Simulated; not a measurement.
# AgSc, RPBE with spin-orbit coupling: a self-consistent calculation at fixed positions

Program: an electronic-structure code (development build), plane waves with its own PAW datasets. The cell is a known structure type with other elements put in, then strained and with its atoms displaced. It was generated, and needn't be a real material.

## Input

Lengths are in Å, energies in eV and positions fractional. Keys for the starting density, mixing and convergence are left out.

```yaml
crystal:
  lattice:
    - [3.344478, -0.120591, -0.028892]
    - [-0.120591, 3.53749, -0.124113]
    - [-0.028892, -0.124113, 3.427762]
  atoms:
    - { symbol: Ag, position: [0.968059, 0.933896, 0.076199] }
    - { symbol: Sc, position: [0.458889, 0.514971, 0.513485] }
kpoints:
  mp_grid: { grid: [5, 5, 5], shift: [0.0, 0.5, 0.0] }
magnetization:
  noncollinear: true
  spin_orbit: true
scf:
  occupations: { method: fermi_dirac, width: 0.0831 }
hamiltonian:
  pseudopotentials: { kind: paw_fr }
  xc: rpbe
basis:
  ecutwfc: 420
```

## Result

- Free energy: -9741.4102 eV per cell, -4870.7051 eV per atom (its zero depends on the PAW datasets)
- Energy extrapolated to zero smearing: -9741.3936 eV per cell
- Valence electrons: 30
- k-points at the start of the run: 63
- Spin: spinor wavefunctions, with every site's spin moment under 0.01 μB

Electrons near each atom are the smooth valence density's integral over a sphere (radii in Å: Ag 1.40, Sc 1.40). The spheres may overlap, only waves up to 11 Å⁻¹ are summed, and the values aren't ionic charges.

| Atom | Electrons |
|---|---|
| Ag 1 | 18.20 |
| Sc 2 | 9.50 |

Long-wave Fourier components of the smooth valence density, as its integral over the cell times exp(-iG·r), in electrons:

| h k l | d, Å | Re | Im |
|---|---|---|---|
| 0 1 0 | 3.524 | 5.75 | 6.36 |
| 0 0 1 | 3.421 | 5.28 | -5.78 |
| 1 0 0 | 3.338 | 6.70 | 0.96 |
| 0 1 -1 | 2.548 | 12.2 | 8.49 |
| 1 -1 0 | 2.514 | 15.5 | -0.47 |
| 1 0 -1 | 2.414 | 12.9 | 8.25 |
| 0 1 1 | 2.370 | 15.1 | -1.54 |
| 1 0 1 | 2.365 | 14.7 | -1.92 |
| 1 1 0 | 2.342 | 13.1 | 6.62 |
| 1 -1 1 | 2.061 | 2.44 | -6.64 |
| 1 -1 -1 | 1.992 | 4.20 | 0.41 |
| 1 1 -1 | 1.991 | -0.23 | 6.27 |
| 1 1 1 | 1.878 | 3.72 | 0.73 |
| 0 2 0 | 1.762 | 7.88 | 4.44 |

This state isn't known to be the ground state.
